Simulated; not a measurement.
# CoCl4Ag2, a composed functional: a self-consistent calculation at fixed positions

Program: an electronic-structure code (development build), plane waves with its own PAW datasets. The cell is a known structure type with other elements put in, at an estimated volume. It was generated, and needn't be a real material.

## Input

Lengths are in Å, energies in eV and positions fractional. Keys for the starting density, mixing and convergence are left out.

```yaml
crystal:
  lattice:
    - [6.75305784, 0.0, 0.0]
    - [0.0, 6.75305784, 0.0]
    - [0.0, 0.0, 4.03693835]
  atoms:
    - { symbol: Co, position: [0.0, 0.0, 0.0] }
    - { symbol: Cl, position: [0.2278, 0.2278, 0.0] }
    - { symbol: Cl, position: [0.7722, 0.2278, 0.0] }
    - { symbol: Cl, position: [0.7722, 0.7722, 0.0] }
    - { symbol: Cl, position: [0.2278, 0.7722, 0.0] }
    - { symbol: Ag, position: [0.0, 0.5, 0.5] }
    - { symbol: Ag, position: [0.5, 0.0, 0.5] }
kpoints:
  mp_grid: { grid: [3, 3, 5], shift: [0.5, 0.5, 0.5] }
magnetization:
  spin_polarized: false
scf:
  occupations: { method: fermi_dirac, width: 0.0888 }
  lower_state_search: "off"
hamiltonian:
  pseudopotentials: { kind: paw }
  xc: { exchange: { pbe: 0.25, rpw86: 0.75 }, correlation: pbesol }
total_charge: -2
basis:
  ecutwfc: 420
```

## Result

- Free energy: -24785.5398 eV per cell, -3540.7914 eV per atom (its zero depends on the PAW datasets)
- Energy extrapolated to zero smearing: -24785.4841 eV per cell
- Valence electrons: 85
- k-points at the start of the run: 9
- Spin: not polarised

Electrons near each atom are the smooth valence density's integral over a sphere (radii in Å: Co 1.39, Cl 1.28, Ag 1.40). The spheres may overlap, only waves up to 11 Å⁻¹ are summed, and the values aren't ionic charges.

| Atom | Electrons |
|---|---|
| Co 1 | 17.18 |
| Cl 2 | 6.31 |
| Cl 3 | 6.31 |
| Cl 4 | 6.31 |
| Cl 5 | 6.31 |
| Ag 6 | 17.88 |
| Ag 7 | 17.88 |

Long-wave Fourier components of the smooth valence density, as its integral over the cell times exp(-iG·r), in electrons:

| h k l | d, Å | Re | Im |
|---|---|---|---|
| 0 1 0 | 6.753 | 19.4 | 0.00 |
| 1 0 0 | 6.753 | 19.4 | 0.00 |
| 1 1 0 | 4.775 | -16.6 | 0.00 |
| 1 -1 0 | 4.775 | -16.6 | 0.00 |
| 0 0 1 | 4.037 | 3.50 | 0.00 |
| 0 1 1 | 3.465 | 15.7 | 0.00 |
| 0 1 -1 | 3.465 | 15.7 | 0.00 |
| 1 0 1 | 3.465 | 15.7 | 0.00 |
| 1 0 -1 | 3.465 | 15.7 | 0.00 |
| 0 2 0 | 3.377 | 25.0 | 0.00 |
| 2 0 0 | 3.377 | 25.0 | 0.00 |
| 1 1 1 | 3.083 | 38.9 | 0.00 |
| 1 1 -1 | 3.083 | 38.9 | 0.00 |
| 1 -1 1 | 3.083 | 38.9 | 0.00 |

This state isn't known to be the ground state.
